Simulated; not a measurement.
# Rh3V, a composed functional: a self-consistent calculation at fixed positions

Program: an electronic-structure code (development build), plane waves with its own PAW datasets. The cell is a known structure type with other elements put in, then strained and with its atoms displaced. It was generated, and needn't be a real material.

## Input

Lengths are in Å, energies in eV and positions fractional. Keys for the starting density, mixing and convergence are left out.

```yaml
crystal:
  lattice:
    - [3.82204, 0.060631, -0.039506]
    - [0.060631, 3.912733, 0.02058]
    - [-0.039506, 0.02058, 3.877127]
  atoms:
    - { symbol: Rh, position: [0.035852, 0.591565, 0.546727] }
    - { symbol: Rh, position: [0.532356, 0.998774, 0.478878] }
    - { symbol: Rh, position: [0.488473, 0.636042, 0.038495] }
    - { symbol: V, position: [0.03591, 0.033587, 0.999154] }
kpoints:
  mp_grid: { grid: [5, 5, 5], shift: [0.0, 0.5, 0.5] }
magnetization:
  spin_polarized: false
scf:
  occupations: { method: fermi_dirac }
  lower_state_search: "off"
hamiltonian:
  pseudopotentials: { kind: paw }
  xc: { exchange: { rpbe: 0.59, b88: 0.41 }, correlation: pbe }
basis:
  ecutwfc: 420
```

## Result

- Free energy: -22160.0268 eV per cell, -5540.0067 eV per atom (its zero depends on the PAW datasets)
- Energy extrapolated to zero smearing: -22159.9654 eV per cell
- Valence electrons: 64
- k-points at the start of the run: 63
- Spin: not polarised

Electrons near each atom are the smooth valence density's integral over a sphere (radii in Å: Rh 1.40, V 1.40). The spheres may overlap, only waves up to 11 Å⁻¹ are summed, and the values aren't ionic charges.

| Atom | Electrons |
|---|---|
| Rh 1 | 16.49 |
| Rh 2 | 16.67 |
| Rh 3 | 16.71 |
| V 4 | 12.43 |

Long-wave Fourier components of the smooth valence density, as the integral over the cell of the density times exp(-iG·r), in electrons:

| h k l | d, Å | Re | Im |
|---|---|---|---|
| 0 1 0 | 3.911 | 3.25 | 14.7 |
| 0 0 1 | 3.876 | -2.74 | -0.98 |
| 1 0 0 | 3.820 | -3.22 | -3.37 |
| 1 1 0 | 2.777 | -2.56 | -1.20 |
| 0 1 1 | 2.768 | -0.31 | -1.70 |
| 1 0 -1 | 2.750 | -2.38 | -8.82 |
| 0 1 -1 | 2.738 | -0.77 | 2.56 |
| 1 0 1 | 2.693 | -0.86 | 4.08 |
| 1 -1 0 | 2.691 | -5.13 | 6.28 |
| 1 1 -1 | 2.265 | 27.1 | -13.2 |
| 1 1 1 | 2.250 | 21.3 | -16.8 |
| 1 -1 -1 | 2.234 | 22.9 | 9.04 |
| 1 -1 1 | 2.188 | 27.1 | 4.55 |
| 0 2 0 | 1.956 | 13.1 | -14.3 |

This state isn't known to be the ground state.
